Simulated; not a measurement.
# Sr4Er4H4, r2SCAN: a self-consistent calculation at fixed positions

Program: an electronic-structure code (development build), plane waves with its own PAW datasets. The cell is a known structure type with other elements put in, at an estimated volume. It was generated, and needn't be a real material.

## Input

Lengths are in Å, energies in eV and positions fractional. Keys for the starting density, mixing and convergence are left out.

```yaml
crystal:
  lattice:
    - [4.05971812, 4.05971812, 0.0]
    - [4.05971812, -4.05971812, 0.0]
    - [0.0, 0.0, 6.88421362]
  atoms:
    - { symbol: Sr, position: [0.25, 0.0, 0.204], spin: 0.0 }
    - { symbol: Sr, position: [0.75, 0.5, 0.204], spin: 0.0 }
    - { symbol: Sr, position: [0.25, 0.5, 0.796], spin: 0.0 }
    - { symbol: Sr, position: [0.75, 0.0, 0.796], spin: 0.0 }
    - { symbol: Er, position: [0.25, 0.0, 0.6478], spin: 3.0 }
    - { symbol: Er, position: [0.75, 0.5, 0.6478], spin: 3.0 }
    - { symbol: Er, position: [0.25, 0.5, 0.3522], spin: 3.0 }
    - { symbol: Er, position: [0.75, 0.0, 0.3522], spin: 3.0 }
    - { symbol: H, position: [0.0, 0.75, 0.0], spin: 0.0 }
    - { symbol: H, position: [0.5, 0.25, 0.0], spin: 0.0 }
    - { symbol: H, position: [0.0, 0.25, 0.0], spin: 0.0 }
    - { symbol: H, position: [0.5, 0.75, 0.0], spin: 0.0 }
kpoints:
  mp_grid: { grid: [3, 3, 3], shift: [0.0, 0.0, 0.0] }
magnetization:
  spin_polarized: true
scf:
  occupations: { method: fermi_dirac, width: 0.0102 }
hamiltonian:
  pseudopotentials: { kind: paw }
  xc: r2scan
basis:
  ecutwfc: 500
```

## Result

- Free energy: -62675.3769 eV per cell, -5222.9481 eV per atom (its zero depends on the PAW datasets)
- Energy extrapolated to zero smearing: -62675.3745 eV per cell
- Valence electrons: 132
- k-points at the start of the run: 14 (the crystal's symmetry wasn't imposed)
- Spin: collinear
- Total spin moment of the cell: about 14.4 μB

Electrons near each atom are the smooth valence density's integral over a sphere (radii in Å: Sr 1.40, Er 1.40, H 0.66). The spheres may overlap, only waves up to 11 Å⁻¹ are summed, and the values aren't ionic charges. The spin moments are the program's own, from other spheres that don't overlap.

| Atom | Electrons | Spin moment, μB |
|---|---|---|
| Sr 1 | 8.32 | 0.07 |
| Sr 2 | 8.32 | 0.07 |
| Sr 3 | 8.32 | 0.07 |
| Sr 4 | 8.32 | 0.07 |
| Er 5 | 20.04 | 3.08 |
| Er 6 | 20.04 | 3.08 |
| Er 7 | 20.04 | 3.08 |
| Er 8 | 20.04 | 3.08 |
| H 9 | 0.63 | 0.01 |
| H 10 | 0.62 | 0.01 |
| H 11 | 0.63 | 0.01 |
| H 12 | 0.62 | 0.01 |

Long-wave Fourier components of the smooth valence density, as its integral over the cell times exp(-iG·r), in electrons:

| h k l | d, Å | Re | Im |
|---|---|---|---|
| 0 0 1 | 6.884 | -34.6 | 0.00 |
| 1 1 1 | 3.497 | 29.6 | 0.00 |
| 1 1 -1 | 3.497 | -29.6 | 0.00 |
| 1 -1 1 | 3.497 | 29.6 | 0.00 |
| 1 -1 -1 | 3.497 | -29.6 | 0.00 |
| 0 0 2 | 3.442 | -31.7 | 0.00 |
| 0 2 0 | 2.871 | 70.0 | 0.00 |
| 2 0 0 | 2.871 | -70.0 | 0.00 |
| 0 2 1 | 2.650 | -29.4 | 0.00 |
| 0 2 -1 | 2.650 | -29.4 | 0.00 |
| 2 0 1 | 2.650 | 29.4 | 0.00 |
| 2 0 -1 | 2.650 | 29.4 | 0.00 |
| 1 1 2 | 2.625 | -58.8 | 0.00 |
| 1 1 -2 | 2.625 | 58.8 | 0.00 |

This state isn't known to be the ground state. An open f shell has many self-consistent states, and a run often ends in a higher one.
